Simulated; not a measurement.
# Nd4Ni2O8, PBE: a self-consistent calculation at fixed positions

Program: an electronic-structure code (development build), plane waves with its own PAW datasets. The cell matches entry 2002239 of the Crystallography Open Database, at 0.976 times its volume per atom.

## Input

Lengths are in Å, energies in eV and positions fractional. Keys for the starting density, mixing and convergence are left out.

```yaml
crystal:
  lattice:
    - [-5.42019, 0.0, 0.0]
    - [0.0, -5.426141, 0.0]
    - [0.0, 2.71307, 6.055438]
  atoms:
    - { symbol: Nd, position: [0.989, 0.361, 0.722] }
    - { symbol: Nd, position: [0.511, 0.861, 0.722] }
    - { symbol: Nd, position: [0.489, 0.139, 0.278] }
    - { symbol: Nd, position: [0.011, 0.639, 0.278] }
    - { symbol: Ni, position: [0.0, 0.0, 0.0] }
    - { symbol: Ni, position: [0.5, 0.5, 0.0] }
    - { symbol: O, position: [0.75, 0.739, 0.978] }
    - { symbol: O, position: [0.25, 0.761, 0.022] }
    - { symbol: O, position: [0.25, 0.261, 0.022] }
    - { symbol: O, position: [0.75, 0.239, 0.978] }
    - { symbol: O, position: [0.946, 0.176, 0.352] }
    - { symbol: O, position: [0.554, 0.676, 0.352] }
    - { symbol: O, position: [0.446, 0.324, 0.648] }
    - { symbol: O, position: [0.054, 0.824, 0.648] }
kpoints:
  mp_grid: { grid: [4, 4, 3], shift: [0.5, 0.0, 0.0] }
magnetization:
  spin_polarized: false
scf:
  occupations: { method: fermi_dirac }
  lower_state_search: "off"
hamiltonian:
  pseudopotentials: { kind: paw }
  xc: pbe
basis:
  ecutwfc: 420
```

## Result

- Free energy: -45551.2306 eV per cell, -3253.6593 eV per atom (its zero depends on the PAW datasets)
- Energy extrapolated to zero smearing: -45550.1494 eV per cell
- Valence electrons: 140
- k-points at the start of the run: 14
- Spin: not polarised

Electrons near each atom are the smooth valence density's integral over a sphere (radii in Å: Nd 1.40, Ni 1.38, O 0.95). The spheres may overlap, only waves up to 11 Å⁻¹ are summed, and the values aren't ionic charges.

| Atom | Electrons |
|---|---|
| Nd 1 | 11.58 |
| Nd 2 | 11.58 |
| Nd 3 | 11.58 |
| Nd 4 | 11.58 |
| Ni 5 | 18.41 |
| Ni 6 | 18.41 |
| O 7 | 5.72 |
| O 8 | 5.72 |
| O 9 | 5.72 |
| O 10 | 5.72 |
| O 11 | 5.62 |
| O 12 | 5.62 |
| O 13 | 5.62 |
| O 14 | 5.62 |

Long-wave Fourier components of the smooth valence density, as its integral over the cell times exp(-iG·r), in electrons:

| h k l | d, Å | Re | Im |
|---|---|---|---|
| 0 0 1 | 6.055 | 34.2 | 0.00 |
| 1 0 1 | 4.039 | 0.30 | 0.00 |
| 1 0 -1 | 4.039 | -0.30 | 0.00 |
| 1 1 0 | 3.656 | 16.9 | 0.00 |
| 1 -1 0 | 3.656 | 16.9 | 0.00 |
| 1 1 -1 | 3.656 | 16.9 | 0.00 |
| 1 -1 1 | 3.656 | 16.9 | 0.00 |
| 0 0 2 | 3.028 | 14.5 | 0.00 |
| 1 1 1 | 2.780 | 30.7 | 0.00 |
| 1 -1 -1 | 2.780 | 30.7 | 0.00 |
| 1 1 -2 | 2.780 | 30.7 | 0.00 |
| 1 -1 2 | 2.780 | 30.7 | 0.00 |
| 0 2 -1 | 2.713 | 48.9 | 0.00 |
| 2 0 0 | 2.710 | 44.8 | 0.00 |

This state isn't known to be the ground state.
